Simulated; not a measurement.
# Os2B4, a composed functional: a self-consistent calculation at fixed positions

Program: an electronic-structure code (development build), plane waves with its own PAW datasets. The cell matches entry 1510804 of the Crystallography Open Database, at 1.010 times its volume per atom.

## Input

Lengths are in Å, energies in eV and positions fractional. Keys for the starting density, mixing and convergence are left out.

```yaml
crystal:
  lattice:
    - [4.699291, 0.0, 0.0]
    - [0.0, 2.881375, 0.0]
    - [0.0, 0.0, 4.089306]
  atoms:
    - { symbol: Os, position: [0.0, 0.0, 0.1535] }
    - { symbol: Os, position: [0.5, 0.5, 0.8465] }
    - { symbol: B, position: [0.808, 0.0, 0.632] }
    - { symbol: B, position: [0.192, 0.0, 0.632] }
    - { symbol: B, position: [0.308, 0.5, 0.368] }
    - { symbol: B, position: [0.692, 0.5, 0.368] }
kpoints:
  mp_grid: { grid: [4, 6, 5], shift: [0.0, 0.5, 0.5] }
magnetization:
  spin_polarized: false
scf:
  occupations: { method: gaussian, width: 0.103 }
  lower_state_search: "off"
hamiltonian:
  pseudopotentials: { kind: paw }
  xc: { exchange: pbe, correlation: pbe }
basis:
  ecutwfc: 420
```

## Result

- Free energy: -23393.9593 eV per cell, -3898.9932 eV per atom (its zero depends on the PAW datasets)
- Energy extrapolated to zero smearing: -23393.9528 eV per cell
- Valence electrons: 44
- k-points at the start of the run: 27
- Spin: not polarised

Electrons near each atom are the smooth valence density's integral over a sphere (radii in Å: Os 1.40, B 1.15). The spheres may overlap, only waves up to 11 Å⁻¹ are summed, and the values aren't ionic charges.

| Atom | Electrons |
|---|---|
| Os 1 | 15.37 |
| Os 2 | 15.37 |
| B 3 | 3.40 |
| B 4 | 3.40 |
| B 5 | 3.40 |
| B 6 | 3.40 |

Long-wave Fourier components of the smooth valence density, as its integral over the cell times exp(-iG·r), in electrons:

| h k l | d, Å | Re | Im |
|---|---|---|---|
| 0 0 1 | 4.089 | 7.86 | 0.00 |
| 1 0 1 | 3.085 | 0.00 | -13.8 |
| 1 0 -1 | 3.085 | 0.00 | 13.8 |
| 1 1 0 | 2.456 | 15.6 | 0.00 |
| 1 -1 0 | 2.456 | 15.6 | 0.00 |
| 0 1 1 | 2.355 | 0.00 | -8.54 |
| 0 1 -1 | 2.355 | 0.00 | 8.54 |
| 2 0 0 | 2.350 | 10.8 | 0.00 |
| 1 1 1 | 2.106 | 5.66 | 0.00 |
| 1 1 -1 | 2.106 | 5.66 | 0.00 |
| 1 -1 1 | 2.106 | 5.66 | 0.00 |
| 1 -1 -1 | 2.106 | 5.66 | 0.00 |
| 0 0 2 | 2.045 | -4.16 | 0.00 |
| 2 0 1 | 2.037 | 7.05 | 0.00 |

This state isn't known to be the ground state.
